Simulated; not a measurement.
# Pt12Sb4, a composed functional: a self-consistent calculation at fixed positions

Program: an electronic-structure code (development build), plane waves with its own PAW datasets. The cell is a known structure type with other elements put in, at an estimated volume. It was generated, and needn't be a real material.

## Input

Lengths are in Å, energies in eV and positions fractional. Keys for the starting density, mixing and convergence are left out.

```yaml
crystal:
  lattice:
    - [6.496492, 0.0, 0.0]
    - [0.0, 8.100215, 0.0]
    - [0.0, 0.0, 5.620646]
  atoms:
    - { symbol: Pt, position: [0.0264, 0.25, 0.87] }
    - { symbol: Pt, position: [0.4736, 0.75, 0.37] }
    - { symbol: Pt, position: [0.5264, 0.25, 0.63] }
    - { symbol: Pt, position: [0.9736, 0.75, 0.13] }
    - { symbol: Sb, position: [0.8834, 0.25, 0.455] }
    - { symbol: Sb, position: [0.6166, 0.75, 0.955] }
    - { symbol: Sb, position: [0.3834, 0.25, 0.045] }
    - { symbol: Sb, position: [0.1166, 0.75, 0.545] }
    - { symbol: Pt, position: [0.1763, 0.0636, 0.3373] }
    - { symbol: Pt, position: [0.3237, 0.9364, 0.8373] }
    - { symbol: Pt, position: [0.6763, 0.4364, 0.1627] }
    - { symbol: Pt, position: [0.8237, 0.5636, 0.6627] }
    - { symbol: Pt, position: [0.8237, 0.9364, 0.6627] }
    - { symbol: Pt, position: [0.6763, 0.0636, 0.1627] }
    - { symbol: Pt, position: [0.3237, 0.5636, 0.8373] }
    - { symbol: Pt, position: [0.1763, 0.4364, 0.3373] }
kpoints:
  mp_grid: { grid: [3, 3, 3], shift: [0.5, 0.0, 0.5] }
magnetization:
  spin_polarized: false
scf:
  occupations: { method: fermi_dirac }
  lower_state_search: "off"
hamiltonian:
  pseudopotentials: { kind: paw }
  xc: { exchange: r2scan, correlation: pbesol }
basis:
  ecutwfc: 500
```

## Result

- Free energy: -176636.4988 eV per cell, -11039.7812 eV per atom (its zero depends on the PAW datasets)
- Energy extrapolated to zero smearing: -176636.3921 eV per cell
- Valence electrons: 276
- k-points at the start of the run: 8
- Spin: not polarised

Electrons near each atom are the smooth valence density's integral over a sphere (radii in Å: Pt 1.40, Sb 1.40). The spheres may overlap, only waves up to 11 Å⁻¹ are summed, and the values aren't ionic charges.

| Atom | Electrons |
|---|---|
| Pt 1 | 16.98 |
| Pt 2 | 16.98 |
| Pt 3 | 16.98 |
| Pt 4 | 16.98 |
| Sb 5 | 13.62 |
| Sb 6 | 13.62 |
| Sb 7 | 13.62 |
| Sb 8 | 13.62 |
| Pt 9 | 17.01 |
| Pt 10 | 17.01 |
| Pt 11 | 17.01 |
| Pt 12 | 17.01 |
| Pt 13 | 17.01 |
| Pt 14 | 17.01 |
| Pt 15 | 17.01 |
| Pt 16 | 17.01 |

Long-wave Fourier components of the smooth valence density, as its integral over the cell times exp(-iG·r), in electrons:

| h k l | d, Å | Re | Im |
|---|---|---|---|
| 0 1 1 | 4.618 | -9.10 | 0.00 |
| 0 1 -1 | 4.618 | 9.10 | 0.00 |
| 1 0 1 | 4.251 | -20.0 | 0.00 |
| 1 0 -1 | 4.251 | -20.0 | 0.00 |
| 0 2 0 | 4.050 | -22.0 | 0.00 |
| 1 1 1 | 3.764 | -13.6 | 0.00 |
| 1 1 -1 | 3.764 | -13.6 | 0.00 |
| 1 -1 1 | 3.764 | 13.6 | 0.00 |
| 1 -1 -1 | 3.764 | 13.6 | 0.00 |
| 2 0 0 | 3.248 | -7.76 | 0.00 |
| 2 1 0 | 3.015 | -6.56 | 0.00 |
| 2 -1 0 | 3.015 | 6.56 | 0.00 |
| 1 2 1 | 2.932 | -17.7 | 0.00 |
| 1 2 -1 | 2.932 | -17.7 | 0.00 |

This state isn't known to be the ground state.
